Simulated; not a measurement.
# La2In2Pd4, PBE: a self-consistent calculation at fixed positions

Program: an electronic-structure code (development build), plane waves with its own PAW datasets. The cell is strained, with displaced atoms. It was generated, and needn't be a real material.

## Input

Lengths are in Å, energies in eV and positions fractional. Keys for the starting density, mixing and convergence are left out.

```yaml
crystal:
  lattice:
    - [2.350833, 4.068533, -0.007018]
    - [-2.34949, 4.067758, -0.004157]
    - [-0.005763, -0.012994, 9.460243]
  atoms:
    - { symbol: La, position: [0.324709, 0.346338, 0.244552] }
    - { symbol: La, position: [0.657011, 0.659813, 0.748761] }
    - { symbol: In, position: [0.015614, 0.957629, 0.991912] }
    - { symbol: In, position: [0.990088, 0.040387, 0.492866] }
    - { symbol: Pd, position: [0.310138, 0.353715, 0.568729] }
    - { symbol: Pd, position: [0.682675, 0.637466, 0.074255] }
    - { symbol: Pd, position: [0.317612, 0.33405, 0.938624] }
    - { symbol: Pd, position: [0.688453, 0.676347, 0.43319] }
kpoints:
  mp_grid: { grid: [5, 5, 2], shift: [0.0, 0.0, 0.0] }
magnetization:
  spin_polarized: false
scf:
  occupations: { method: fermi_dirac }
  lower_state_search: "off"
hamiltonian:
  pseudopotentials: { kind: paw }
  xc: pbe
basis:
  ecutwfc: 420
```

## Result

- Free energy: -51593.3059 eV per cell, -6449.1632 eV per atom (its zero depends on the PAW datasets)
- Energy extrapolated to zero smearing: -51593.2137 eV per cell
- Valence electrons: 120
- k-points at the start of the run: 26
- Spin: not polarised

Electrons near each atom are the smooth valence density's integral over a sphere (radii in Å: La 1.40, In 1.40, Pd 1.40). The spheres may overlap, only waves up to 11 Å⁻¹ are summed, and the values aren't ionic charges.

| Atom | Electrons |
|---|---|
| La 1 | 8.21 |
| La 2 | 8.18 |
| In 3 | 11.60 |
| In 4 | 11.59 |
| Pd 5 | 17.30 |
| Pd 6 | 17.30 |
| Pd 7 | 17.34 |
| Pd 8 | 17.32 |

Long-wave Fourier components of the smooth valence density, as the integral over the cell of the density times exp(-iG·r), in electrons:

| h k l | d, Å | Re | Im |
|---|---|---|---|
| 0 0 1 | 9.460 | 0.23 | -1.00 |
| 0 0 2 | 4.730 | 45.8 | -0.49 |
| 1 0 0 | 4.071 | -9.48 | -0.73 |
| 0 1 0 | 4.069 | -19.7 | 0.18 |
| 1 1 0 | 4.068 | -17.7 | -0.18 |
| 1 0 -1 | 3.742 | -12.2 | -1.97 |
| 1 1 -1 | 3.741 | 11.0 | 0.64 |
| 0 1 -1 | 3.739 | -10.4 | 0.83 |
| 0 1 1 | 3.738 | 7.78 | 2.12 |
| 1 0 1 | 3.736 | 10.1 | -2.15 |
| 1 1 1 | 3.733 | -6.92 | 2.24 |
| 0 0 3 | 3.153 | -0.44 | -0.59 |
| 1 0 -2 | 3.089 | 7.78 | -3.34 |
| 1 1 -2 | 3.088 | 2.45 | 1.45 |

This state isn't known to be the ground state.
